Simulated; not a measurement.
# Cs2Cu4Br6Cl, a composed functional: a self-consistent calculation at fixed positions

Program: an electronic-structure code (development build), plane waves with its own PAW datasets. The cell is a crystal's, with a point defect. It was generated, and needn't be a real material.

## Input

Lengths are in Å, energies in eV and positions fractional. Keys for the starting density, mixing and convergence are left out.

```yaml
crystal:
  lattice:
    - [5.092939, 6.347269, 0.039743]
    - [5.096226, -6.349897, -0.031257]
    - [-0.004998, -0.033426, -5.860378]
  atoms:
    - { symbol: Cs, position: [0.676611, 0.321032, 0.744917] }
    - { symbol: Cs, position: [0.315405, 0.675207, 0.243139] }
    - { symbol: Cu, position: [0.841624, 0.84794, 0.003077] }
    - { symbol: Cu, position: [0.158257, 0.158955, 0.502738] }
    - { symbol: Cu, position: [0.152005, 0.154259, 0.004794] }
    - { symbol: Cu, position: [0.847027, 0.852094, 0.493858] }
    - { symbol: Br, position: [0.116773, 0.882343, 0.746865] }
    - { symbol: Br, position: [0.882522, 0.116462, 0.25466] }
    - { symbol: Br, position: [0.598081, 0.829158, 0.754256] }
    - { symbol: Br, position: [0.407781, 0.171241, 0.2467] }
    - { symbol: Br, position: [0.836503, 0.593298, 0.254657] }
    - { symbol: Br, position: [0.169382, 0.400156, 0.748072] }
    - { symbol: Cl, position: [0.64371, 0.01435, 0.125934] }
kpoints:
  mp_grid: { grid: [3, 3, 3], shift: [0.5, 0.0, 0.5] }
magnetization:
  spin_polarized: false
scf:
  occupations: { method: fermi_dirac }
  lower_state_search: "off"
hamiltonian:
  pseudopotentials: { kind: paw }
  xc: { exchange: pbe, correlation: vwn5 }
total_charge: 1
basis:
  ecutwfc: 420
```

## Result

- Free energy: -56148.0227 eV per cell, -4319.0787 eV per atom (its zero depends on the PAW datasets)
- Energy extrapolated to zero smearing: -56147.9903 eV per cell
- Valence electrons: 142
- k-points at the start of the run: 14
- Spin: not polarised

Electrons near each atom are the smooth valence density's integral over a sphere (radii in Å: Cs 1.40, Cu 1.40, Br 1.40, Cl 1.28). The spheres may overlap, only waves up to 11 Å⁻¹ are summed, and the values aren't ionic charges.

| Atom | Electrons |
|---|---|
| Cs 1 | 6.67 |
| Cs 2 | 6.67 |
| Cu 3 | 18.41 |
| Cu 4 | 18.33 |
| Cu 5 | 18.32 |
| Cu 6 | 18.33 |
| Br 7 | 6.13 |
| Br 8 | 6.41 |
| Br 9 | 6.16 |
| Br 10 | 6.13 |
| Br 11 | 6.11 |
| Br 12 | 6.12 |
| Cl 13 | 6.47 |

Long-wave Fourier components of the smooth valence density, as its integral over the cell times exp(-iG·r), in electrons:

| h k l | d, Å | Re | Im |
|---|---|---|---|
| 0 1 0 | 7.949 | 45.8 | -1.56 |
| 1 0 0 | 7.945 | 35.5 | 4.89 |
| 1 -1 0 | 6.348 | 61.5 | 5.62 |
| 0 0 1 | 5.860 | 3.86 | -5.22 |
| 1 1 0 | 5.095 | -24.5 | 5.65 |
| 1 0 -1 | 4.735 | -5.75 | 1.73 |
| 0 1 1 | 4.730 | 4.38 | -3.52 |
| 0 1 -1 | 4.704 | 3.17 | 4.61 |
| 1 0 1 | 4.697 | 0.42 | 4.50 |
| 1 -1 -1 | 4.330 | -3.49 | 1.33 |
| 1 -1 1 | 4.282 | -1.36 | 4.95 |
| 0 2 0 | 3.974 | -24.3 | 0.25 |
| 2 0 0 | 3.972 | -31.3 | -5.02 |
| 1 -2 0 | 3.909 | 40.2 | 4.83 |

This state isn't known to be the ground state.
